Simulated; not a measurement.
# O2Sb4Eu4Mn4, PBE: a self-consistent calculation at fixed positions

Program: an electronic-structure code (development build), plane waves with its own PAW datasets. The cell is a known structure type with other elements put in, then strained and with its atoms displaced. It was generated, and needn't be a real material.

## Input

Lengths are in Å, energies in eV and positions fractional. Keys for the starting density, mixing and convergence are left out.

```yaml
crystal:
  lattice:
    - [4.700194, 0.015153, 0.053206]
    - [-2.336974, 4.087964, -0.01094]
    - [0.226379, 0.076951, 19.732393]
  atoms:
    - { symbol: O, position: [0.327089, 0.657735, 0.749991] }
    - { symbol: O, position: [0.65723, 0.329549, 0.246336] }
    - { symbol: Sb, position: [0.32792, 0.6618, 0.385219] }
    - { symbol: Sb, position: [0.678847, 0.315352, 0.883851] }
    - { symbol: Sb, position: [0.332126, 0.671153, 0.111405] }
    - { symbol: Sb, position: [0.685532, 0.334841, 0.613155] }
    - { symbol: Eu, position: [0.990029, 0.009221, 0.245372] }
    - { symbol: Eu, position: [0.999526, 0.009351, 0.750576] }
    - { symbol: Eu, position: [0.99658, 0.010362, 0.001051] }
    - { symbol: Eu, position: [0.999856, 0.001407, 0.503539] }
    - { symbol: Mn, position: [0.348852, 0.680836, 0.647149] }
    - { symbol: Mn, position: [0.661461, 0.33642, 0.15125] }
    - { symbol: Mn, position: [0.32798, 0.667283, 0.847379] }
    - { symbol: Mn, position: [0.664873, 0.326631, 0.34879] }
kpoints:
  mp_grid: { grid: [5, 5, 1], shift: [0.5, 0.0, 0.5] }
magnetization:
  spin_polarized: false
scf:
  occupations: { method: fermi_dirac }
  lower_state_search: "off"
hamiltonian:
  pseudopotentials: { kind: paw }
  xc: pbe
basis:
  ecutwfc: 420
```

## Result

- Free energy: -77709.0515 eV per cell, -5550.6465 eV per atom (its zero depends on the PAW datasets)
- Energy extrapolated to zero smearing: -77707.0138 eV per cell
- Valence electrons: 200
- k-points at the start of the run: 13
- Spin: not polarised

Electrons near each atom are the smooth valence density's integral over a sphere (radii in Å: O 0.95, Sb 1.40, Eu 1.40, Mn 1.40). The spheres may overlap, only waves up to 11 Å⁻¹ are summed, and the values aren't ionic charges.

| Atom | Electrons |
|---|---|
| O 1 | 5.58 |
| O 2 | 5.59 |
| Sb 3 | 13.07 |
| Sb 4 | 13.08 |
| Sb 5 | 13.08 |
| Sb 6 | 13.09 |
| Eu 7 | 14.62 |
| Eu 8 | 14.62 |
| Eu 9 | 14.60 |
| Eu 10 | 14.60 |
| Mn 11 | 14.25 |
| Mn 12 | 14.47 |
| Mn 13 | 14.40 |
| Mn 14 | 14.24 |

Long-wave Fourier components of the smooth valence density, as its integral over the cell times exp(-iG·r), in electrons:

| h k l | d, Å | Re | Im |
|---|---|---|---|
| 0 0 1 | 19.728 | 0.29 | 0.34 |
| 0 0 2 | 9.864 | -22.0 | -2.14 |
| 0 0 3 | 6.576 | -2.15 | 0.85 |
| 0 0 4 | 4.932 | -24.4 | -2.99 |
| 0 1 0 | 4.095 | -1.27 | -2.64 |
| 1 0 0 | 4.087 | -2.22 | 1.73 |
| 1 -1 0 | 4.065 | -6.43 | 4.67 |
| 1 0 1 | 4.021 | 17.8 | 1.26 |
| 0 1 1 | 4.016 | -17.1 | -0.02 |
| 0 1 -1 | 4.004 | 18.8 | -2.22 |
| 1 -1 1 | 3.994 | -18.6 | -1.20 |
| 1 0 -1 | 3.983 | -16.5 | -1.69 |
| 1 -1 -1 | 3.969 | 18.5 | 2.43 |
| 0 0 5 | 3.946 | 4.65 | 0.21 |

This state isn't known to be the ground state.
